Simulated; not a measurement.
# TlTm, PBE: a self-consistent calculation at fixed positions

Program: an electronic-structure code (development build), plane waves with its own PAW datasets. The cell matches entry 1527556 of the Crystallography Open Database, at 1.116 times its volume per atom.

## Input

Lengths are in Å, energies in eV and positions fractional. Keys for the starting density, mixing and convergence are left out.

```yaml
crystal:
  lattice:
    - [3.849105, 0.0, 0.0]
    - [0.0, 3.849105, 0.0]
    - [0.0, 0.0, 3.849105]
  atoms:
    - { symbol: Tl, position: [0.0, 0.0, 0.0] }
    - { symbol: Tm, position: [0.5, 0.5, 0.5] }
kpoints:
  mp_grid: { grid: [5, 5, 5], shift: [0.5, 0.5, 0.5] }
magnetization:
  spin_polarized: false
scf:
  occupations: { method: fermi_dirac }
  lower_state_search: "off"
hamiltonian:
  pseudopotentials: { kind: paw }
  xc: pbe
basis:
  ecutwfc: 420
```

## Result

- Free energy: -24356.5128 eV per cell, -12178.2564 eV per atom (its zero depends on the PAW datasets)
- Energy extrapolated to zero smearing: -24356.3242 eV per cell
- Valence electrons: 36
- k-points at the start of the run: 10
- Spin: not polarised

Electrons near each atom are the smooth valence density's integral over a sphere (radii in Å: Tl 1.40, Tm 1.40). The spheres may overlap, only waves up to 11 Å⁻¹ are summed, and the values aren't ionic charges.

| Atom | Electrons |
|---|---|
| Tl 1 | 11.29 |
| Tm 2 | 20.85 |

Long-wave Fourier components of the smooth valence density, as its integral over the cell times exp(-iG·r), in electrons:

| h k l | d, Å | Re | Im |
|---|---|---|---|
| 0 0 1 | 3.849 | -9.10 | 0.00 |
| 0 1 0 | 3.849 | -9.10 | 0.00 |
| 1 0 0 | 3.849 | -9.10 | 0.00 |
| 0 1 1 | 2.722 | 21.0 | 0.00 |
| 0 1 -1 | 2.722 | 21.0 | 0.00 |
| 1 0 1 | 2.722 | 21.0 | 0.00 |
| 1 0 -1 | 2.722 | 21.0 | 0.00 |
| 1 1 0 | 2.722 | 21.0 | 0.00 |
| 1 -1 0 | 2.722 | 21.0 | 0.00 |
| 1 1 1 | 2.222 | -8.42 | 0.00 |
| 1 1 -1 | 2.222 | -8.42 | 0.00 |
| 1 -1 1 | 2.222 | -8.42 | 0.00 |
| 1 -1 -1 | 2.222 | -8.42 | 0.00 |
| 0 0 2 | 1.925 | 14.8 | 0.00 |

This state isn't known to be the ground state.
